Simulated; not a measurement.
# NdO6P3H3, r2SCAN: a self-consistent calculation at fixed positions

Program: an electronic-structure code (development build), plane waves with its own PAW datasets. The cell is a known structure type with other elements put in, at an estimated volume. It was generated, and needn't be a real material.

## Input

Lengths are in Å, energies in eV and positions fractional. Keys for the starting density, mixing and convergence are left out.

```yaml
crystal:
  lattice:
    - [5.807989, 3.353242, 1.485579]
    - [-5.807989, 3.353242, 1.485579]
    - [0.0, -6.706484, 1.485579]
  atoms:
    - { symbol: Nd, position: [0.7992, 0.7993, 0.7992] }
    - { symbol: O, position: [0.21141, 0.21139, 0.4659] }
    - { symbol: O, position: [0.4659, 0.21141, 0.21139] }
    - { symbol: O, position: [0.21139, 0.4659, 0.21141] }
    - { symbol: O, position: [0.9155, 0.5133, 0.9155] }
    - { symbol: O, position: [0.9155, 0.9155, 0.5133] }
    - { symbol: O, position: [0.5133, 0.9155, 0.9155] }
    - { symbol: P, position: [0.18558, 0.64424, 0.18558] }
    - { symbol: P, position: [0.18558, 0.18558, 0.64424] }
    - { symbol: P, position: [0.64424, 0.18558, 0.18558] }
    - { symbol: H, position: [0.414154, 0.931407, 0.414154] }
    - { symbol: H, position: [0.414154, 0.414154, 0.931407] }
    - { symbol: H, position: [0.931407, 0.414154, 0.414154] }
kpoints:
  mp_grid: { grid: [5, 5, 5], shift: [0.5, 0.5, 0.5] }
magnetization:
  spin_polarized: false
scf:
  occupations: { method: fermi_dirac }
  lower_state_search: standard
hamiltonian:
  pseudopotentials: { kind: paw }
  xc: r2scan
basis:
  ecutwfc: 500
```

## Result

- Free energy: -13074.4455 eV per cell, -1005.7266 eV per atom (its zero depends on the PAW datasets)
- Energy extrapolated to zero smearing: -13074.1825 eV per cell
- Valence electrons: 68
- k-points at the start of the run: 63
- Spin: not polarised

Electrons near each atom are the smooth valence density's integral over a sphere (radii in Å: Nd 1.40, O 0.95, P 1.39, H 0.66). The spheres may overlap, only waves up to 11 Å⁻¹ are summed, and the values aren't ionic charges.

| Atom | Electrons |
|---|---|
| Nd 1 | 11.37 |
| O 2 | 6.05 |
| O 3 | 6.05 |
| O 4 | 6.05 |
| O 5 | 6.06 |
| O 6 | 6.06 |
| O 7 | 6.06 |
| P 8 | 9.31 |
| P 9 | 9.31 |
| P 10 | 9.31 |
| H 11 | 0.96 |
| H 12 | 0.96 |
| H 13 | 0.96 |

Long-wave Fourier components of the smooth valence density, as its integral over the cell times exp(-iG·r), in electrons:

| h k l | d, Å | Re | Im |
|---|---|---|---|
| 1 -1 0 | 5.808 | 8.31 | 0.01 |
| 0 1 -1 | 5.808 | 8.31 | -0.01 |
| 1 0 -1 | 5.808 | 8.31 | -0.01 |
| 0 1 0 | 4.075 | 3.63 | -0.39 |
| 1 0 0 | 4.075 | 3.62 | -0.39 |
| 0 0 1 | 4.075 | 3.62 | -0.39 |
| 1 -2 1 | 3.353 | -6.59 | -1.32 |
| 2 -1 -1 | 3.353 | -6.59 | 1.33 |
| 1 1 -2 | 3.353 | -6.59 | -1.35 |
| 1 -1 1 | 3.336 | -14.7 | 8.98 |
| 1 -1 -1 | 3.336 | -14.7 | -8.97 |
| 1 1 -1 | 3.336 | -14.7 | 8.98 |
| 2 -2 0 | 2.904 | 15.6 | 0.01 |
| 0 2 -2 | 2.904 | 15.6 | -0.02 |

This state isn't known to be the ground state.
